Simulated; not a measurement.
# KF3Co, PBE with spin-orbit coupling: a self-consistent calculation at fixed positions

Program: an electronic-structure code (development build), plane waves with its own PAW datasets. The cell is strained, with displaced atoms. It was generated, and needn't be a real material.

## Input

Lengths are in Å, energies in eV and positions fractional. Keys for the starting density, mixing and convergence are left out.

```yaml
crystal:
  lattice:
    - [4.13811, 0.000174, -0.000172]
    - [0.000174, 4.13808, 0.000297]
    - [-0.000172, 0.000297, 4.137694]
  atoms:
    - { symbol: K, position: [0.993428, 0.036703, 0.994395] }
    - { symbol: F, position: [0.037951, 0.511321, 0.495355] }
    - { symbol: F, position: [0.542467, 0.012269, 0.458733] }
    - { symbol: F, position: [0.514485, 0.472949, 0.019388] }
    - { symbol: Co, position: [0.506761, 0.498312, 0.498541], spin: 3, spin_axis: [-4.0e-05, 7.0e-05, 1.0] }
kpoints:
  mp_grid: { grid: [4, 4, 4], shift: [0.5, 0.5, 0.5] }
magnetization:
  noncollinear: true
  spin_orbit: true
scf:
  occupations: { method: fermi_dirac }
hamiltonian:
  pseudopotentials: { kind: paw_fr }
  xc: pbe
basis:
  ecutwfc: 420
```

## Result

- Free energy: -9091.7203 eV per cell, -1818.3441 eV per atom (its zero depends on the PAW datasets)
- Energy extrapolated to zero smearing: -9091.6930 eV per cell
- Valence electrons: 47
- k-points at the start of the run: 64
- Spin: spinor wavefunctions
- Total spin moment of the cell: about (-2.8, -0.8, 0.8) μB

Electrons near each atom are the smooth valence density's integral over a sphere (radii in Å: K 1.40, F 0.96, Co 1.39). The spheres may overlap, only waves up to 11 Å⁻¹ are summed, and the values aren't ionic charges. The spin moments are the program's own, under a smooth weight round each atom that overlaps its neighbours', so an atom can show some of a neighbour's spin and they needn't add up to the total.

| Atom | Electrons | Spin moment (x, y, z), μB |
|---|---|---|
| K 1 | 7.84 | 0.00, 0.00, 0.00 |
| F 2 | 6.71 | -0.22, -0.07, 0.07 |
| F 3 | 6.71 | -0.20, -0.06, 0.06 |
| F 4 | 6.71 | -0.20, -0.06, 0.06 |
| Co 5 | 16.37 | -2.40, -0.71, 0.73 |

Long-wave Fourier components of the smooth valence density, as its integral over the cell times exp(-iG·r), in electrons:

| h k l | d, Å | Re | Im |
|---|---|---|---|
| 1 0 0 | 4.138 | -13.8 | 1.60 |
| 0 1 0 | 4.138 | -14.0 | -2.71 |
| 0 0 1 | 4.138 | -13.7 | -2.46 |
| 1 1 0 | 2.926 | 12.3 | 2.62 |
| 0 1 1 | 2.926 | 11.7 | -2.20 |
| 1 0 -1 | 2.926 | 11.2 | -2.06 |
| 1 -1 0 | 2.926 | 11.5 | 1.22 |
| 1 0 1 | 2.926 | 12.0 | 2.22 |
| 0 1 -1 | 2.926 | 12.1 | -1.59 |
| 1 1 1 | 2.389 | 6.91 | -2.28 |
| 1 -1 -1 | 2.389 | 6.47 | -2.04 |
| 1 1 -1 | 2.389 | 5.85 | -3.75 |
| 1 -1 1 | 2.389 | 6.59 | -0.43 |
| 2 0 0 | 2.069 | 24.3 | -5.34 |

This state isn't known to be the ground state.
